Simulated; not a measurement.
# Br6Cl2, r2SCAN: a self-consistent calculation at fixed positions

Program: an electronic-structure code (development build), plane waves with its own PAW datasets. The cell is a known structure type with other elements put in, then strained and with its atoms displaced. It was generated, and needn't be a real material.

## Input

Lengths are in Å, energies in eV and positions fractional. Keys for the starting density, mixing and convergence are left out.

```yaml
crystal:
  lattice:
    - [3.416603, 5.836487, 0.018272]
    - [3.458358, -5.860699, -0.01883]
    - [2.468026, -0.031782, -7.36841]
  atoms:
    - { symbol: Br, position: [0.722002, 0.706872, 0.751276] }
    - { symbol: Br, position: [0.254047, 0.25816, 0.263222] }
    - { symbol: Br, position: [0.436218, 0.122955, 0.776362] }
    - { symbol: Br, position: [0.902986, 0.574131, 0.231681] }
    - { symbol: Br, position: [0.560431, 0.883955, 0.232694] }
    - { symbol: Br, position: [0.108412, 0.416606, 0.776128] }
    - { symbol: Cl, position: [0.487479, 0.468648, 0.66768] }
    - { symbol: Cl, position: [0.554038, 0.555426, 0.322415] }
kpoints:
  mp_grid: { grid: [3, 3, 3], shift: [0.0, 0.5, 0.5] }
magnetization:
  spin_polarized: false
scf:
  occupations: { method: fermi_dirac }
  lower_state_search: "off"
hamiltonian:
  pseudopotentials: { kind: paw }
  xc: r2scan
basis:
  ecutwfc: 500
```

## Result

- Free energy: -18916.9576 eV per cell, -2364.6197 eV per atom (its zero depends on the PAW datasets)
- Energy extrapolated to zero smearing: -18916.8821 eV per cell
- Valence electrons: 56
- k-points at the start of the run: 14
- Spin: not polarised

Electrons near each atom are the smooth valence density's integral over a sphere (radii in Å: Br 1.40, Cl 1.28). The spheres may overlap, only waves up to 11 Å⁻¹ are summed, and the values aren't ionic charges.

| Atom | Electrons |
|---|---|
| Br 1 | 6.37 |
| Br 2 | 6.02 |
| Br 3 | 6.07 |
| Br 4 | 6.01 |
| Br 5 | 6.04 |
| Br 6 | 6.03 |
| Cl 7 | 6.62 |
| Cl 8 | 6.33 |

Long-wave Fourier components of the smooth valence density, as its integral over the cell times exp(-iG·r), in electrons:

| h k l | d, Å | Re | Im |
|---|---|---|---|
| 0 0 1 | 7.368 | -2.80 | -0.26 |
| 1 -1 0 | 5.848 | 12.7 | -0.76 |
| 0 1 0 | 5.706 | -14.1 | -0.02 |
| 1 0 0 | 5.683 | -13.0 | 0.74 |
| 0 1 1 | 5.288 | 8.95 | -1.44 |
| 1 0 1 | 5.248 | 6.57 | -1.40 |
| 1 -1 -1 | 4.595 | -6.85 | -0.24 |
| 1 -1 1 | 4.567 | -4.84 | 0.77 |
| 1 0 -1 | 4.001 | 2.15 | 0.40 |
| 0 1 -1 | 4.000 | -0.02 | 0.78 |
| 0 0 2 | 3.684 | -26.8 | 1.16 |
| 0 1 2 | 3.589 | 7.99 | 0.25 |
| 1 0 2 | 3.570 | 7.35 | -0.06 |
| 1 1 1 | 3.408 | -9.54 | 1.62 |

This state isn't known to be the ground state.
